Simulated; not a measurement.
# I4Li2Nb2, PBE: a self-consistent calculation at fixed positions

Program: an electronic-structure code (development build), plane waves with its own PAW datasets. The cell is a known structure type with other elements put in, at an estimated volume. It was generated, and needn't be a real material.

## Input

Lengths are in Å, energies in eV and positions fractional. Keys for the starting density, mixing and convergence are left out.

```yaml
crystal:
  lattice:
    - [1.987034, 3.441643, 0.0]
    - [-1.987034, 3.441643, 0.0]
    - [0.0, 0.0, 15.390418]
  atoms:
    - { symbol: I, position: [0.3333, 0.3334, 0.128] }
    - { symbol: I, position: [0.6666, 0.6667, 0.628] }
    - { symbol: I, position: [0.3333, 0.3334, 0.372] }
    - { symbol: I, position: [0.6667, 0.6667, 0.872] }
    - { symbol: Li, position: [0.0, 0.0, 0.0] }
    - { symbol: Li, position: [0.0, 0.0, 0.5] }
    - { symbol: Nb, position: [0.0, 0.0, 0.25] }
    - { symbol: Nb, position: [0.0, 0.0, 0.75] }
kpoints:
  mp_grid: { grid: [5, 5, 2], shift: [0.0, 0.0, 0.0] }
magnetization:
  spin_polarized: false
scf:
  occupations: { method: gaussian, width: 0.034 }
  lower_state_search: "off"
hamiltonian:
  pseudopotentials: { kind: paw }
  xc: pbe
basis:
  ecutwfc: 420
```

## Result

- Free energy: -39564.9011 eV per cell, -4945.6126 eV per atom (its zero depends on the PAW datasets)
- Energy extrapolated to zero smearing: -39564.8952 eV per cell
- Valence electrons: 100
- k-points at the start of the run: 18
- Spin: not polarised

Electrons near each atom are the smooth valence density's integral over a sphere (radii in Å: I 1.40, Li 1.40, Nb 1.40). The spheres may overlap, only waves up to 11 Å⁻¹ are summed, and the values aren't ionic charges.

| Atom | Electrons |
|---|---|
| I 1 | 15.15 |
| I 2 | 15.15 |
| I 3 | 15.15 |
| I 4 | 15.15 |
| Li 5 | 2.45 |
| Li 6 | 2.45 |
| Nb 7 | 11.15 |
| Nb 8 | 11.15 |

Long-wave Fourier components of the smooth valence density, as its integral over the cell times exp(-iG·r), in electrons:

| h k l | d, Å | Re | Im |
|---|---|---|---|
| 0 0 2 | 7.695 | -20.3 | 0.00 |
| 0 0 4 | 3.848 | -27.0 | 0.00 |
| 0 1 0 | 3.442 | -3.15 | 0.01 |
| 1 0 0 | 3.442 | -3.15 | 0.00 |
| 1 1 0 | 3.442 | -3.15 | 0.00 |
| 0 1 1 | 3.359 | -27.4 | 0.01 |
| 0 1 -1 | 3.359 | 27.4 | -0.01 |
| 1 0 1 | 3.359 | -27.4 | 0.00 |
| 1 0 -1 | 3.359 | 27.4 | 0.01 |
| 1 1 1 | 3.359 | 27.4 | 0.00 |
| 1 1 -1 | 3.359 | -27.4 | 0.01 |
| 0 1 2 | 3.142 | -9.74 | 0.00 |
| 0 1 -2 | 3.142 | -9.74 | 0.00 |
| 1 0 2 | 3.142 | -9.74 | 0.01 |

This state isn't known to be the ground state.
